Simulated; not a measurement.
# S4Tl2Co4Zn, a composed functional: a self-consistent calculation at fixed positions

Program: an electronic-structure code (development build), plane waves with its own PAW datasets. The cell is a crystal's, with a point defect. It was generated, and needn't be a real material.

## Input

Lengths are in Å, energies in eV and positions fractional. Keys for the starting density, mixing and convergence are left out.

```yaml
crystal:
  lattice:
    - [-1.943672, 1.957231, 6.791294]
    - [3.913453, -0.000517, 0.007688]
    - [-0.001034, 7.829372, -0.000428]
  atoms:
    - { symbol: S, position: [0.675278, 0.346684, 0.357216] }
    - { symbol: S, position: [0.69506, 0.305311, 0.824973] }
    - { symbol: S, position: [0.291205, 0.59491, 0.183727] }
    - { symbol: S, position: [0.288741, 0.643104, 0.663231] }
    - { symbol: Tl, position: [0.000337, 0.955534, 0.020143] }
    - { symbol: Tl, position: [0.991743, 0.996977, 0.548874] }
    - { symbol: Co, position: [0.47705, 0.218379, 0.629544] }
    - { symbol: Co, position: [0.51535, 0.288125, 0.124323] }
    - { symbol: Co, position: [0.508143, 0.763589, 0.91948] }
    - { symbol: Co, position: [0.497321, 0.735122, 0.389403] }
    - { symbol: Zn, position: [0.011214, 0.519101, 0.675671] }
kpoints:
  mp_grid: { grid: [3, 5, 3], shift: [0.5, 0.5, 0.0] }
magnetization:
  spin_polarized: false
scf:
  occupations: { method: cold, width: 0.099 }
  lower_state_search: "off"
hamiltonian:
  pseudopotentials: { kind: paw }
  xc: { exchange: { rpbe: 0.8, slater: 0.2 }, correlation: pbe }
basis:
  ecutwfc: 420
```

## Result

- Free energy: -50079.9778 eV per cell, -4552.7253 eV per atom (its zero depends on the PAW datasets)
- Energy extrapolated to zero smearing: -50079.9757 eV per cell
- Valence electrons: 130
- k-points at the start of the run: 23
- Spin: not polarised

Electrons near each atom are the smooth valence density's integral over a sphere (radii in Å: S 1.32, Tl 1.40, Co 1.39, Zn 1.40). The spheres may overlap, only waves up to 11 Å⁻¹ are summed, and the values aren't ionic charges.

| Atom | Electrons |
|---|---|
| S 1 | 5.42 |
| S 2 | 5.51 |
| S 3 | 5.33 |
| S 4 | 5.75 |
| Tl 5 | 11.14 |
| Tl 6 | 11.58 |
| Co 7 | 16.73 |
| Co 8 | 16.66 |
| Co 9 | 16.71 |
| Co 10 | 16.78 |
| Zn 11 | 12.67 |

Long-wave Fourier components of the smooth valence density, as its integral over the cell times exp(-iG·r), in electrons:

| h k l | d, Å | Re | Im |
|---|---|---|---|
| 0 0 1 | 7.524 | -3.99 | 10.1 |
| 1 0 0 | 6.795 | -36.4 | -0.97 |
| 1 0 1 | 5.924 | -4.12 | 17.2 |
| 1 0 -1 | 4.466 | -7.15 | -9.85 |
| 0 1 0 | 3.765 | -1.80 | 2.75 |
| 0 0 2 | 3.762 | 11.9 | -16.3 |
| 1 0 2 | 3.762 | -10.3 | -11.0 |
| 1 -1 0 | 3.757 | 1.26 | -1.64 |
| 2 0 1 | 3.478 | -4.25 | 1.04 |
| 0 1 1 | 3.473 | 4.48 | 2.67 |
| 1 -1 1 | 3.471 | 8.01 | -11.3 |
| 2 0 0 | 3.398 | 67.1 | -1.68 |
| 0 1 -1 | 3.269 | 0.75 | 2.30 |
| 1 -1 -1 | 3.261 | 2.46 | 10.6 |

This state isn't known to be the ground state.
